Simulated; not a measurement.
# HgGeCu2S4, PBEsol: a self-consistent calculation at fixed positions

Program: an electronic-structure code (development build), plane waves with its own PAW datasets. The cell is a known structure type with other elements put in, then strained and with its atoms displaced. It was generated, and needn't be a real material.

## Input

Lengths are in Å, energies in eV and positions fractional. Keys for the starting density, mixing and convergence are left out.

```yaml
crystal:
  lattice:
    - [0.000339, 5.621529, -0.004944]
    - [5.624028, 0.000339, -0.001329]
    - [2.813478, 2.815745, -5.483081]
  atoms:
    - { symbol: Hg, position: [0.037071, 0.951292, 0.05439] }
    - { symbol: Ge, position: [0.456931, 0.491502, 0.028362] }
    - { symbol: Cu, position: [0.246131, 0.738068, 0.501101] }
    - { symbol: Cu, position: [0.772602, 0.238313, 0.507129] }
    - { symbol: S, position: [0.520429, 0.577823, 0.259863] }
    - { symbol: S, position: [0.426924, 0.904828, 0.728954] }
    - { symbol: S, position: [0.09784, 0.096983, 0.298533] }
    - { symbol: S, position: [0.812021, 0.4521, 0.713662] }
kpoints:
  mp_grid: { grid: [4, 4, 4], shift: [0.0, 0.0, 0.0] }
magnetization:
  spin_polarized: false
scf:
  occupations: { method: fermi_dirac, width: 0.0102 }
  lower_state_search: "off"
hamiltonian:
  pseudopotentials: { kind: paw }
  xc: pbesol
basis:
  ecutwfc: 420
```

## Result

- Free energy: -34638.9697 eV per cell, -4329.8712 eV per atom (its zero depends on the PAW datasets)
- Energy extrapolated to zero smearing: -34638.9697 eV per cell
- Valence electrons: 96
- k-points at the start of the run: 36
- Spin: not polarised

Electrons near each atom are the smooth valence density's integral over a sphere (radii in Å: Hg 1.40, Ge 1.40, Cu 1.40, S 1.32). The spheres may overlap, only waves up to 11 Å⁻¹ are summed, and the values aren't ionic charges.

| Atom | Electrons |
|---|---|
| Hg 1 | 18.63 |
| Ge 2 | 13.31 |
| Cu 3 | 18.55 |
| Cu 4 | 18.78 |
| S 5 | 5.58 |
| S 6 | 5.35 |
| S 7 | 5.54 |
| S 8 | 5.31 |

Long-wave Fourier components of the smooth valence density, as its integral over the cell times exp(-iG·r), in electrons:

| h k l | d, Å | Re | Im |
|---|---|---|---|
| 0 0 1 | 5.480 | -10.0 | -6.80 |
| 1 0 1 | 5.005 | -6.00 | -11.0 |
| 0 1 1 | 5.005 | 3.62 | 1.47 |
| 0 1 0 | 5.003 | 3.06 | 5.09 |
| 1 0 0 | 4.998 | 4.43 | -6.94 |
| 1 1 1 | 3.976 | -5.69 | -6.04 |
| 1 -1 0 | 3.976 | -7.19 | -2.14 |
| 1 1 2 | 3.221 | 48.6 | 1.34 |
| 1 -1 1 | 3.219 | 50.2 | -24.2 |
| 1 -1 -1 | 3.217 | 48.7 | 8.60 |
| 1 1 0 | 3.216 | 54.1 | -5.30 |
| 1 0 2 | 3.066 | 5.53 | -8.69 |
| 0 1 2 | 3.064 | 2.99 | -0.98 |
| 0 1 -1 | 3.063 | 0.86 | 5.75 |

This state isn't known to be the ground state.
